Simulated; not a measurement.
# Cu4Si4Dy4, r2SCAN +U: a self-consistent calculation at fixed positions

Program: an electronic-structure code (development build), plane waves with its own PAW datasets. The cell is a slab in vacuum. It was generated, and needn't be a real material.

## Input

Lengths are in Å, energies in eV and positions fractional. Keys for the starting density, mixing and convergence are left out.

```yaml
crystal:
  lattice:
    - [8.440295, 0.0, 0.0]
    - [0.991496, -3.91247, 0.0]
    - [0.0, 0.0, 22.0373844]
  atoms:
    - { symbol: Cu, position: [0.403199, 0.678328, 0.48159801] }
    - { symbol: Cu, position: [0.587784, 0.093916, 0.61429179] }
    - { symbol: Cu, position: [0.881535, 0.976193, 0.46426636] }
    - { symbol: Cu, position: [0.059672, 0.35626, 0.58805793] }
    - { symbol: Si, position: [0.813108, 0.502843, 0.41059418] }
    - { symbol: Si, position: [0.989317, 0.897555, 0.54254187] }
    - { symbol: Si, position: [0.284274, 0.703114, 0.38570821] }
    - { symbol: Si, position: [0.436404, 0.149164, 0.5263892] }
    - { symbol: Dy, position: [0.171549, 0.274235, 0.46373077] }
    - { symbol: Dy, position: [0.32893, 0.742955, 0.606611] }
    - { symbol: Dy, position: [0.544529, 0.143681, 0.38832421] }
    - { symbol: Dy, position: [0.765001, 0.453239, 0.53165855] }
kpoints:
  mp_grid: { grid: [3, 5, 1], shift: [0.5, 0.5, 0.0] }
magnetization:
  spin_polarized: false
scf:
  occupations: { method: fermi_dirac }
hamiltonian:
  pseudopotentials: { kind: paw }
  xc: r2scan
  hubbard:
    projectors: all-electron-ortho-atomic
    sites:
      - { species: Cu, l: d, u_eff: 3.86 }
      - { species: Dy, l: f, u_eff: 6.13 }
efield:
  axis: 3
  dipole_correction: true
  amplitude: -0.192
basis:
  ecutwfc: 500
```

## Result

- Free energy: -71523.9516 eV per cell, -5960.3293 eV per atom (its zero depends on the PAW datasets)
- Energy extrapolated to zero smearing: -71523.7903 eV per cell
- Valence electrons: 172
- k-points at the start of the run: 8
- Spin: not polarised

Electrons near each atom are the smooth valence density's integral over a sphere (radii in Å: Cu 1.40, Si 1.40, Dy 1.40). The spheres may overlap, only waves up to 11 Å⁻¹ are summed, and the values aren't ionic charges.

| Atom | Electrons |
|---|---|
| Cu 1 | 19.12 |
| Cu 2 | 18.44 |
| Cu 3 | 19.28 |
| Cu 4 | 18.72 |
| Si 5 | 3.24 |
| Si 6 | 4.14 |
| Si 7 | 3.23 |
| Si 8 | 3.74 |
| Dy 9 | 18.12 |
| Dy 10 | 18.02 |
| Dy 11 | 17.95 |
| Dy 12 | 18.20 |

Eigenvalues of the Hubbard occupation matrices (for one spin):

- Cu 1 3d: 0.96 0.96 0.98 0.98 0.98
- Cu 2 3d: 0.97 0.98 0.99 0.99 0.99
- Cu 3 3d: 0.95 0.96 0.97 0.98 0.98
- Cu 4 3d: 0.97 0.97 0.98 0.99 0.99
- Dy 9 4f: 0.00 0.00 0.89 0.98 0.99 0.99 1.00
- Dy 10 4f: 0.00 0.00 0.98 0.99 0.99 1.00 1.00
- Dy 11 4f: 0.00 0.00 0.95 0.98 0.99 1.00 1.00
- Dy 12 4f: 0.00 0.00 0.94 0.98 0.99 0.99 1.00

Long-wave Fourier components of the smooth valence density, as the integral over the cell of the density times exp(-iG·r), in electrons:

| h k l | d, Å | Re | Im |
|---|---|---|---|
| 0 0 1 | 22.037 | -151 | 12.0 |
| 0 0 2 | 11.019 | 96.9 | -17.6 |
| 1 0 0 | 8.182 | -15.2 | -5.50 |
| 1 0 1 | 7.670 | 12.6 | 6.22 |
| 1 0 -1 | 7.670 | 4.16 | 2.49 |
| 0 0 3 | 7.346 | -34.9 | 13.2 |
| 1 0 2 | 6.569 | 1.98 | -4.66 |
| 1 0 -2 | 6.569 | 13.0 | 1.78 |
| 0 0 4 | 5.509 | -10.5 | 0.77 |
| 1 0 3 | 5.466 | -20.1 | 1.46 |
| 1 0 -3 | 5.466 | -24.4 | -5.53 |
| 1 0 4 | 4.570 | 31.9 | 2.60 |
| 1 0 -4 | 4.570 | 20.4 | 7.07 |
| 0 0 5 | 4.407 | 26.5 | -19.7 |

A later search on this cell and these settings reached a state 1.2 meV per atom lower, so the state above isn't the ground state. Spin polarisation was switched off, and a magnetic state may lie much lower.
